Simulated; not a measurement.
# Hf2Si2Se2, r2SCAN: a self-consistent calculation at fixed positions

Program: an electronic-structure code (development build), plane waves with its own PAW datasets. The cell is disordered. It was generated, and needn't be a real material.

## Input

Lengths are in Å, energies in eV and positions fractional. Keys for the starting density, mixing and convergence are left out.

```yaml
crystal:
  lattice:
    - [4.77156, 0.516991, -0.315081]
    - [-0.380477, 4.907271, 0.020047]
    - [-1.315747, 0.18046, 5.294984]
  atoms:
    - { symbol: Hf, position: [0.539851, 0.374701, 0.124353] }
    - { symbol: Hf, position: [0.407846, 0.904341, 0.71984] }
    - { symbol: Si, position: [0.133515, 0.382476, 0.423193] }
    - { symbol: Si, position: [0.676578, 0.40052, 0.658827] }
    - { symbol: Se, position: [0.997099, 0.69394, 0.965881] }
    - { symbol: Se, position: [0.806315, 0.877898, 0.416975] }
kpoints:
  mp_grid: { grid: [4, 4, 4], shift: [0.0, 0.5, 0.5] }
magnetization:
  spin_polarized: false
scf:
  occupations: { method: fermi_dirac, width: 0.0507 }
  lower_state_search: "off"
hamiltonian:
  pseudopotentials: { kind: paw }
  xc: r2scan
basis:
  ecutwfc: 500
```

## Result

- Free energy: -43700.3005 eV per cell, -7283.3834 eV per atom (its zero depends on the PAW datasets)
- Energy extrapolated to zero smearing: -43700.2863 eV per cell
- Valence electrons: 92
- k-points at the start of the run: 32
- Spin: not polarised

Electrons near each atom are the smooth valence density's integral over a sphere (radii in Å: Hf 1.40, Si 1.40, Se 1.40). The spheres may overlap, only waves up to 11 Å⁻¹ are summed, and the values aren't ionic charges.

| Atom | Electrons |
|---|---|
| Hf 1 | 23.86 |
| Hf 2 | 23.86 |
| Si 3 | 3.25 |
| Si 4 | 3.41 |
| Se 5 | 15.16 |
| Se 6 | 15.10 |

Long-wave Fourier components of the smooth valence density, as its integral over the cell times exp(-iG·r), in electrons:

| h k l | d, Å | Re | Im |
|---|---|---|---|
| 0 0 1 | 5.197 | 9.32 | 3.23 |
| 0 1 0 | 4.909 | 3.86 | 15.8 |
| 1 0 0 | 4.584 | -20.2 | 6.72 |
| 1 0 -1 | 4.106 | -21.2 | -0.29 |
| 0 1 1 | 3.696 | -41.1 | 13.2 |
| 0 1 -1 | 3.454 | -4.20 | -25.3 |
| 1 1 0 | 3.436 | -0.07 | 13.5 |
| 1 -1 0 | 3.271 | -2.55 | -21.2 |
| 1 -1 -1 | 3.164 | 2.53 | 3.91 |
| 1 1 -1 | 3.135 | -13.3 | 25.7 |
| 1 0 1 | 3.016 | 14.2 | -6.49 |
| 1 1 1 | 2.656 | 34.1 | -3.64 |
| 1 0 -2 | 2.625 | 29.9 | -15.3 |
| 0 0 2 | 2.599 | -0.51 | -8.71 |

This state isn't known to be the ground state.
